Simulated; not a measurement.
# AgO2Fe, revPBE with spin-orbit coupling: a self-consistent calculation at fixed positions

Program: an electronic-structure code (development build), plane waves with its own PAW datasets. The cell matches entry 4331398 of the Crystallography Open Database, at 0.994 times its volume per atom.

## Input

Lengths are in Å, energies in eV and positions fractional. Keys for the starting density, mixing and convergence are left out.

```yaml
crystal:
  lattice:
    - [1.51656051, 0.87558402, 6.18447898]
    - [-1.51656051, 0.87558402, 6.18447898]
    - [0.0, -1.75117803, 6.18447898]
  atoms:
    - { symbol: Ag, position: [0.0, 0.0, 0.0] }
    - { symbol: O, position: [0.1112, 0.1112, 0.1112] }
    - { symbol: O, position: [0.8888, 0.8888, 0.8888] }
    - { symbol: Fe, position: [0.5, 0.5, 0.5], spin: 4, spin_axis: [0.23594, 0.13622, 0.96217] }
kpoints:
  mp_grid: { grid: [7, 7, 7], shift: [0.5, 0.5, 0.5] }
magnetization:
  noncollinear: true
  spin_orbit: true
scf:
  occupations: { method: cold, width: 0.1033 }
hamiltonian:
  pseudopotentials: { kind: paw_fr }
  xc: revpbe
basis:
  ecutwfc: 420
```

## Result

- Free energy: -13218.2364 eV per cell, -3304.5591 eV per atom (its zero depends on the PAW datasets)
- Energy extrapolated to zero smearing: -13218.2367 eV per cell
- Valence electrons: 47
- k-points at the start of the run: 172
- Spin: spinor wavefunctions
- Total spin moment of the cell: about (3.6, 2.1, 2.2) μB

Electrons near each atom are the smooth valence density's integral over a sphere (radii in Å: Ag 1.40, O 0.95, Fe 1.40). The spheres may overlap, only waves up to 11 Å⁻¹ are summed, and the values aren't ionic charges. The spin moments are the program's own, under a smooth weight round each atom that overlaps its neighbours', so an atom can show some of a neighbour's spin and they needn't add up to the total.

| Atom | Electrons | Spin moment (x, y, z), μB |
|---|---|---|
| Ag 1 | 18.16 | 0.07, 0.04, 0.04 |
| O 2 | 5.70 | 0.49, 0.28, 0.30 |
| O 3 | 5.70 | 0.49, 0.28, 0.30 |
| Fe 4 | 15.82 | 2.86, 1.65, 1.75 |

Long-wave Fourier components of the smooth valence density, as its integral over the cell times exp(-iG·r), in electrons:

| h k l | d, Å | Re | Im |
|---|---|---|---|
| 1 1 1 | 6.184 | -3.03 | 0.00 |
| 2 2 2 | 3.092 | 19.8 | 0.00 |
| 0 0 1 | 2.601 | 7.07 | 0.00 |
| 1 0 0 | 2.601 | 7.08 | 0.00 |
| 0 1 0 | 2.601 | 7.07 | 0.00 |
| 1 1 0 | 2.527 | 22.4 | 0.00 |
| 1 0 1 | 2.527 | 22.4 | 0.00 |
| 0 1 1 | 2.527 | 22.4 | 0.00 |
| 1 1 2 | 2.286 | 12.6 | 0.00 |
| 2 1 1 | 2.286 | 12.6 | 0.00 |
| 1 2 1 | 2.286 | 12.6 | 0.00 |
| 2 2 1 | 2.144 | -5.92 | 0.00 |
| 2 1 2 | 2.144 | -5.92 | 0.00 |
| 1 2 2 | 2.144 | -5.92 | 0.00 |

This state isn't known to be the ground state.
